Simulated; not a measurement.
# SrZrO3, a composed functional: a self-consistent calculation at fixed positions

Program: an electronic-structure code (development build), plane waves with its own PAW datasets. The cell is strained, with displaced atoms. It was generated, and needn't be a real material.

## Input

Lengths are in Å, energies in eV and positions fractional. Keys for the starting density, mixing and convergence are left out.

```yaml
crystal:
  lattice:
    - [4.124385, -0.005144, -0.005392]
    - [-0.005144, 4.050577, 0.010447]
    - [-0.005392, 0.010447, 4.099093]
  atoms:
    - { symbol: Sr, position: [0.0065, 0.988702, 0.000135] }
    - { symbol: Zr, position: [0.504416, 0.505519, 0.503597] }
    - { symbol: O, position: [0.003208, 0.993209, 0.492893] }
    - { symbol: O, position: [0.510553, 0.997154, 0.0022] }
    - { symbol: O, position: [0.008342, 0.50411, 0.004765] }
kpoints:
  mp_grid: { grid: [5, 5, 5], shift: [0.5, 0.0, 0.5] }
magnetization:
  spin_polarized: false
scf:
  occupations: { method: fermi_dirac }
  lower_state_search: "off"
hamiltonian:
  pseudopotentials: { kind: paw }
  xc: { exchange: { slater: 0.25, b88: 0.75 }, correlation: pbesol }
basis:
  ecutwfc: 420
```

## Result

- Free energy: -9378.9960 eV per cell, -1875.7992 eV per atom (its zero depends on the PAW datasets)
- Energy extrapolated to zero smearing: -9378.9107 eV per cell
- Valence electrons: 40
- k-points at the start of the run: 63
- Spin: not polarised

Electrons near each atom are the smooth valence density's integral over a sphere (radii in Å: Sr 1.40, Zr 1.40, O 0.95). The spheres may overlap, only waves up to 11 Å⁻¹ are summed, and the values aren't ionic charges.

| Atom | Electrons |
|---|---|
| Sr 1 | 9.47 |
| Zr 2 | 9.42 |
| O 3 | 5.63 |
| O 4 | 5.63 |
| O 5 | 5.63 |

Long-wave Fourier components of the smooth valence density, as the integral over the cell of the density times exp(-iG·r), in electrons:

| h k l | d, Å | Re | Im |
|---|---|---|---|
| 1 0 0 | 4.124 | 4.11 | -0.09 |
| 0 0 1 | 4.099 | 4.12 | -0.29 |
| 0 1 0 | 4.051 | 4.13 | 1.17 |
| 1 0 -1 | 2.911 | 5.77 | 0.19 |
| 1 0 1 | 2.904 | 5.72 | -0.59 |
| 1 -1 0 | 2.893 | 5.72 | -0.25 |
| 0 1 1 | 2.889 | 5.74 | -0.13 |
| 1 1 0 | 2.886 | 5.72 | 0.43 |
| 0 1 -1 | 2.874 | 5.67 | 0.36 |
| 1 -1 -1 | 2.370 | -12.0 | 0.14 |
| 1 1 1 | 2.362 | -11.9 | 0.83 |
| 1 1 -1 | 2.358 | -11.9 | 0.64 |
| 1 -1 1 | 2.358 | -11.9 | 0.33 |
| 2 0 0 | 2.062 | 15.3 | -1.27 |

This state isn't known to be the ground state.
